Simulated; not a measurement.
# H2, a composed functional: a self-consistent calculation at fixed positions

Program: an electronic-structure code (development build), plane waves with its own PAW datasets. The cell is a crystal's, with a point defect. It was generated, and needn't be a real material.

## Input

Lengths are in Å, energies in eV and positions fractional. Keys for the starting density, mixing and convergence are left out.

```yaml
crystal:
  lattice:
    - [0.00301, 2.573122, 2.553305]
    - [2.553534, 0.024937, 2.531377]
    - [2.58135, 2.579011, -0.002879]
  atoms:
    - { symbol: H, position: [0.227846, 0.324681, 0.24402] }
    - { symbol: H, position: [0.73568, 0.764292, 0.845006] }
kpoints:
  mp_grid: { grid: [6, 6, 6], shift: [0.5, 0.5, 0.0] }
magnetization:
  spin_polarized: false
scf:
  occupations: { method: fermi_dirac }
  lower_state_search: "off"
hamiltonian:
  pseudopotentials: { kind: paw }
  xc:
    exchange: { pbe: { weight: 1.0, kappa: 1.113, mu: 0.159 } }
    correlation: { pbe: { weight: 1.0, beta: 0.0654 } }
basis:
  ecutwfc: 420
```

## Result

- Free energy: -26.7917 eV per cell, -13.3958 eV per atom (its zero depends on the PAW datasets)
- Energy extrapolated to zero smearing: -26.7846 eV per cell
- Valence electrons: 2
- k-points at the start of the run: 108
- Spin: not polarised

Electrons near each atom are the smooth valence density's integral over a sphere (radii in Å: H 0.66). The spheres may overlap, only waves up to 11 Å⁻¹ are summed, and the values aren't ionic charges.

| Atom | Electrons |
|---|---|
| H 1 | 0.38 |
| H 2 | 0.38 |

Long-wave Fourier components of the smooth valence density, as its integral over the cell times exp(-iG·r), in electrons:

| h k l | d, Å | Re | Im |
|---|---|---|---|
| 0 0 1 | 2.967 | 0.37 | -0.11 |
| 1 1 1 | 2.963 | -0.17 | 0.08 |
| 1 0 0 | 2.958 | 0.04 | 0.00 |
| 0 1 0 | 2.925 | -0.23 | 0.06 |
| 0 1 1 | 2.566 | -0.70 | 0.44 |
| 1 0 1 | 2.563 | -0.74 | 0.12 |
| 1 1 0 | 2.544 | -0.79 | 0.13 |
| 1 1 2 | 1.825 | 0.30 | -0.27 |
| 1 0 -1 | 1.815 | 0.41 | 0.17 |
| 2 1 1 | 1.812 | 0.42 | -0.14 |
| 1 -1 0 | 1.803 | 0.40 | 0.17 |
| 0 1 -1 | 1.799 | 0.38 | 0.00 |
| 1 2 1 | 1.798 | 0.34 | -0.30 |
| 0 1 2 | 1.554 | -0.11 | 0.12 |

This state isn't known to be the ground state.
